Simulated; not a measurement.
# Li2SnCu, PBEsol: a self-consistent calculation at fixed positions

Program: an electronic-structure code (development build), plane waves with its own PAW datasets. The cell is strained, with displaced atoms. It was generated, and needn't be a real material.

## Input

Lengths are in Å, energies in eV and positions fractional. Keys for the starting density, mixing and convergence are left out.

```yaml
crystal:
  lattice:
    - [0.021916, 3.190334, 3.197363]
    - [3.220957, -0.000587, 3.219866]
    - [3.173125, 3.165005, 0.047245]
  atoms:
    - { symbol: Li, position: [0.54869, 0.442992, 0.551782] }
    - { symbol: Sn, position: [0.98001, 0.977361, 0.076405] }
    - { symbol: Cu, position: [0.82457, 0.714315, 0.795271] }
    - { symbol: Li, position: [0.193946, 0.227433, 0.254539] }
kpoints:
  mp_grid: { grid: [5, 5, 5], shift: [0.0, 0.0, 0.5] }
magnetization:
  spin_polarized: false
scf:
  occupations: { method: fermi_dirac }
  lower_state_search: "off"
hamiltonian:
  pseudopotentials: { kind: paw }
  xc: pbesol
basis:
  ecutwfc: 420
```

## Result

- Free energy: -12945.4382 eV per cell, -3236.3596 eV per atom (its zero depends on the PAW datasets)
- Energy extrapolated to zero smearing: -12945.4219 eV per cell
- Valence electrons: 39
- k-points at the start of the run: 63
- Spin: not polarised

Electrons near each atom are the smooth valence density's integral over a sphere (radii in Å: Li 1.40, Sn 1.40, Cu 1.40). The spheres may overlap, only waves up to 11 Å⁻¹ are summed, and the values aren't ionic charges.

| Atom | Electrons |
|---|---|
| Li 1 | 2.74 |
| Sn 2 | 12.38 |
| Cu 3 | 18.50 |
| Li 4 | 2.97 |

Long-wave Fourier components of the smooth valence density, as the integral over the cell of the density times exp(-iG·r), in electrons:

| h k l | d, Å | Re | Im |
|---|---|---|---|
| 0 1 0 | 3.702 | 4.32 | 14.0 |
| 1 1 1 | 3.701 | -1.60 | -13.3 |
| 1 0 0 | 3.668 | 15.4 | 13.9 |
| 0 0 1 | 3.629 | 10.8 | 9.31 |
| 0 1 1 | 3.185 | -6.83 | -2.10 |
| 1 1 0 | 3.184 | -6.00 | 5.07 |
| 1 0 1 | 3.178 | -3.12 | 5.49 |
| 1 2 1 | 2.277 | 20.8 | -3.14 |
| 1 -1 0 | 2.259 | 18.4 | -8.65 |
| 2 1 1 | 2.258 | 15.1 | -10.7 |
| 0 1 -1 | 2.240 | 18.4 | 10.7 |
| 1 1 2 | 2.240 | 15.7 | -12.9 |
| 1 0 -1 | 2.228 | 20.0 | 1.77 |
| 0 2 1 | 1.935 | 4.94 | -11.0 |

This state isn't known to be the ground state.
